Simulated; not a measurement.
# Rh3Si2Lu, PBE with spin-orbit coupling: a self-consistent calculation at fixed positions

Program: an electronic-structure code (development build), plane waves with its own PAW datasets. The cell is a known structure type with other elements put in, at an estimated volume. It was generated, and needn't be a real material.

## Input

Lengths are in Å, energies in eV and positions fractional. Keys for the starting density, mixing and convergence are left out.

```yaml
crystal:
  lattice:
    - [5.750378, 0.0, 0.0]
    - [2.875189, -4.982584, 0.0]
    - [0.052178, 0.0, -3.329188]
  atoms:
    - { symbol: Rh, position: [0.5, 0.5, 0.5], spin: 1, spin_axis: [0.01567, 0.0, -0.99988] }
    - { symbol: Rh, position: [0.0, 0.5, 0.5], spin: 1, spin_axis: [0.01567, 0.0, -0.99988] }
    - { symbol: Si, position: [0.336, 0.328, 0.0] }
    - { symbol: Si, position: [0.664, 0.672, 0.0] }
    - { symbol: Lu, position: [0.0, 0.0, 0.0] }
    - { symbol: Rh, position: [0.5, 0.0, 0.5], spin: 1, spin_axis: [0.01567, 0.0, -0.99988] }
kpoints:
  mp_grid: { grid: [4, 4, 5], shift: [0.0, 0.5, 0.0] }
magnetization:
  noncollinear: true
  spin_orbit: true
scf:
  occupations: { method: fermi_dirac }
hamiltonian:
  pseudopotentials: { kind: paw_fr }
  xc: pbe
basis:
  ecutwfc: 420
```

## Result

- Free energy: -35240.3571 eV per cell, -5873.3928 eV per atom (its zero depends on the PAW datasets)
- Energy extrapolated to zero smearing: -35240.3173 eV per cell
- Valence electrons: 84
- k-points at the start of the run: 26
- Spin: spinor wavefunctions, with every site's spin moment under 0.01 μB

Electrons near each atom are the smooth valence density's integral over a sphere (radii in Å: Rh 1.40, Si 1.40, Lu 1.40). The spheres may overlap, only waves up to 11 Å⁻¹ are summed, and the values aren't ionic charges.

| Atom | Electrons |
|---|---|
| Rh 1 | 16.62 |
| Rh 2 | 16.62 |
| Si 3 | 4.20 |
| Si 4 | 4.20 |
| Lu 5 | 22.70 |
| Rh 6 | 16.68 |

Long-wave Fourier components of the smooth valence density, as its integral over the cell times exp(-iG·r), in electrons:

| h k l | d, Å | Re | Im |
|---|---|---|---|
| 0 1 0 | 4.983 | 4.61 | 0.00 |
| 1 0 0 | 4.980 | 4.40 | 0.00 |
| 1 1 0 | 4.980 | 4.40 | 0.00 |
| 0 0 1 | 3.329 | -14.0 | 0.00 |
| 1 2 0 | 2.876 | 8.11 | 0.00 |
| 1 -1 0 | 2.876 | 8.11 | 0.00 |
| 2 1 0 | 2.875 | 8.11 | 0.00 |
| 1 0 1 | 2.785 | 25.5 | 0.00 |
| 1 1 1 | 2.785 | 25.5 | 0.00 |
| 0 1 1 | 2.768 | 25.5 | 0.00 |
| 0 1 -1 | 2.768 | 25.5 | 0.00 |
| 1 0 -1 | 2.751 | 25.3 | 0.00 |
| 1 1 -1 | 2.751 | 25.3 | 0.00 |
| 0 2 0 | 2.491 | 41.3 | 0.00 |

This state isn't known to be the ground state.
